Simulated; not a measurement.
# Co2YbB2, r2SCAN: a self-consistent calculation at fixed positions

Program: an electronic-structure code (development build), plane waves with its own PAW datasets. The cell is a known structure type with other elements put in, then strained and with its atoms displaced. It was generated, and needn't be a real material.

## Input

Lengths are in Å, energies in eV and positions fractional. Keys for the starting density, mixing and convergence are left out.

```yaml
crystal:
  lattice:
    - [-0.01521, 3.76345, -0.078021]
    - [3.356935, -0.01521, -0.031467]
    - [1.713955, 1.980964, -4.629031]
  atoms:
    - { symbol: Co, position: [0.763978, 0.259009, 0.498358] }
    - { symbol: Co, position: [0.24971, 0.777658, 0.530824] }
    - { symbol: Yb, position: [0.036254, 0.01534, 0.010134] }
    - { symbol: B, position: [0.412219, 0.425948, 0.217465] }
    - { symbol: B, position: [0.580656, 0.584665, 0.777302] }
kpoints:
  mp_grid: { grid: [5, 6, 4], shift: [0.0, 0.0, 0.0] }
magnetization:
  spin_polarized: false
scf:
  occupations: { method: tetrahedron }
  lower_state_search: standard
hamiltonian:
  pseudopotentials: { kind: paw }
  xc: r2scan
basis:
  ecutwfc: 500
```

## Result

- Free energy: -24382.7233 eV per cell, -4876.5447 eV per atom (its zero depends on the PAW datasets)
- Valence electrons: 64
- k-points at the start of the run: 62
- Spin: not polarised

Electrons near each atom are the smooth valence density's integral over a sphere (radii in Å: Co 1.39, Yb 1.40, B 1.15). The spheres may overlap, only waves up to 11 Å⁻¹ are summed, and the values aren't ionic charges.

| Atom | Electrons |
|---|---|
| Co 1 | 17.14 |
| Co 2 | 17.11 |
| Yb 3 | 22.29 |
| B 4 | 2.76 |
| B 5 | 2.90 |

Long-wave Fourier components of the smooth valence density, as its integral over the cell times exp(-iG·r), in electrons:

| h k l | d, Å | Re | Im |
|---|---|---|---|
| 0 0 1 | 4.571 | -8.66 | 1.46 |
| 1 0 1 | 3.533 | 16.5 | -5.50 |
| 1 0 0 | 3.425 | 15.6 | -4.14 |
| 0 1 1 | 3.170 | 10.8 | -1.84 |
| 0 1 0 | 3.131 | 15.7 | -1.72 |
| 1 -1 0 | 2.516 | -6.20 | -3.44 |
| 1 1 1 | 2.493 | -6.61 | 0.15 |
| 1 0 2 | 2.420 | 11.0 | -4.07 |
| 1 0 -1 | 2.318 | 10.8 | -2.36 |
| 0 0 2 | 2.285 | 32.3 | -5.55 |
| 0 1 2 | 2.278 | 19.3 | -4.61 |
| 0 1 -1 | 2.235 | 14.5 | -0.45 |
| 1 1 2 | 2.229 | 30.8 | -12.6 |
| 1 -1 1 | 2.218 | 33.9 | -2.90 |

This state isn't known to be the ground state.
